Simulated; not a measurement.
# ReAg2Cl6, BLYP with spin-orbit coupling: a self-consistent calculation at fixed positions

Program: an electronic-structure code (development build), plane waves with its own PAW datasets. The cell is strained, with displaced atoms. It was generated, and needn't be a real material.

## Input

Lengths are in Å, energies in eV and positions fractional. Keys for the starting density, mixing and convergence are left out.

```yaml
crystal:
  lattice:
    - [6.376654, -0.102313, 0.178693]
    - [-3.276932, 5.766612, -0.192581]
    - [-3.066253, 1.855171, 5.282557]
  atoms:
    - { symbol: Re, position: [0.503357, 0.501352, 0.482777] }
    - { symbol: Ag, position: [0.789164, 0.236769, 0.29952] }
    - { symbol: Ag, position: [0.235052, 0.695639, 0.734407] }
    - { symbol: Cl, position: [0.35754, 0.219427, 0.248883] }
    - { symbol: Cl, position: [0.711132, 0.831691, 0.279852] }
    - { symbol: Cl, position: [0.124914, 0.631647, 0.202154] }
    - { symbol: Cl, position: [0.628206, 0.770746, 0.737322] }
    - { symbol: Cl, position: [0.279621, 0.127124, 0.718525] }
    - { symbol: Cl, position: [0.842426, 0.358662, 0.695677] }
kpoints:
  mp_grid: { grid: [4, 4, 4], shift: [0.0, 0.5, 0.0] }
magnetization:
  noncollinear: true
  spin_orbit: true
scf:
  occupations: { method: methfessel_paxton, width: 0.0576 }
hamiltonian:
  pseudopotentials: { kind: paw_fr }
  xc: blyp
basis:
  ecutwfc: 420
```

## Result

- Free energy: -32646.2514 eV per cell, -3627.3613 eV per atom (its zero depends on the PAW datasets)
- Energy extrapolated to zero smearing: -32646.2506 eV per cell
- Valence electrons: 95
- k-points at the start of the run: 32
- Spin: spinor wavefunctions, with every site's spin moment under 0.01 μB

Electrons near each atom are the smooth valence density's integral over a sphere (radii in Å: Re 1.40, Ag 1.40, Cl 1.28). The spheres may overlap, only waves up to 11 Å⁻¹ are summed, and the values aren't ionic charges.

| Atom | Electrons |
|---|---|
| Re 1 | 13.78 |
| Ag 2 | 17.98 |
| Ag 3 | 18.09 |
| Cl 4 | 6.23 |
| Cl 5 | 6.52 |
| Cl 6 | 6.24 |
| Cl 7 | 6.29 |
| Cl 8 | 6.29 |
| Cl 9 | 6.33 |

Long-wave Fourier components of the smooth valence density, as its integral over the cell times exp(-iG·r), in electrons:

| h k l | d, Å | Re | Im |
|---|---|---|---|
| 0 1 0 | 5.446 | -15.1 | -0.14 |
| 0 0 1 | 5.397 | -21.4 | -0.68 |
| 1 0 0 | 5.250 | -9.12 | 0.05 |
| 1 -1 -1 | 5.215 | -7.82 | 1.21 |
| 1 -1 0 | 4.775 | -16.0 | 7.45 |
| 0 1 1 | 4.590 | -14.3 | 0.94 |
| 1 0 -1 | 4.482 | -13.9 | -4.26 |
| 0 1 -1 | 3.359 | 29.6 | 8.06 |
| 1 -2 -1 | 3.312 | 21.8 | -8.88 |
| 1 0 1 | 3.307 | 30.0 | -6.63 |
| 1 1 0 | 3.225 | 21.8 | 1.72 |
| 1 -1 -2 | 3.189 | 31.6 | -7.22 |
| 2 -1 -1 | 3.183 | 25.9 | -6.93 |
| 1 -2 0 | 2.901 | 10.8 | -2.45 |

A later search on this cell and these settings reached a state 26 meV per atom lower, so the state above isn't the ground state.
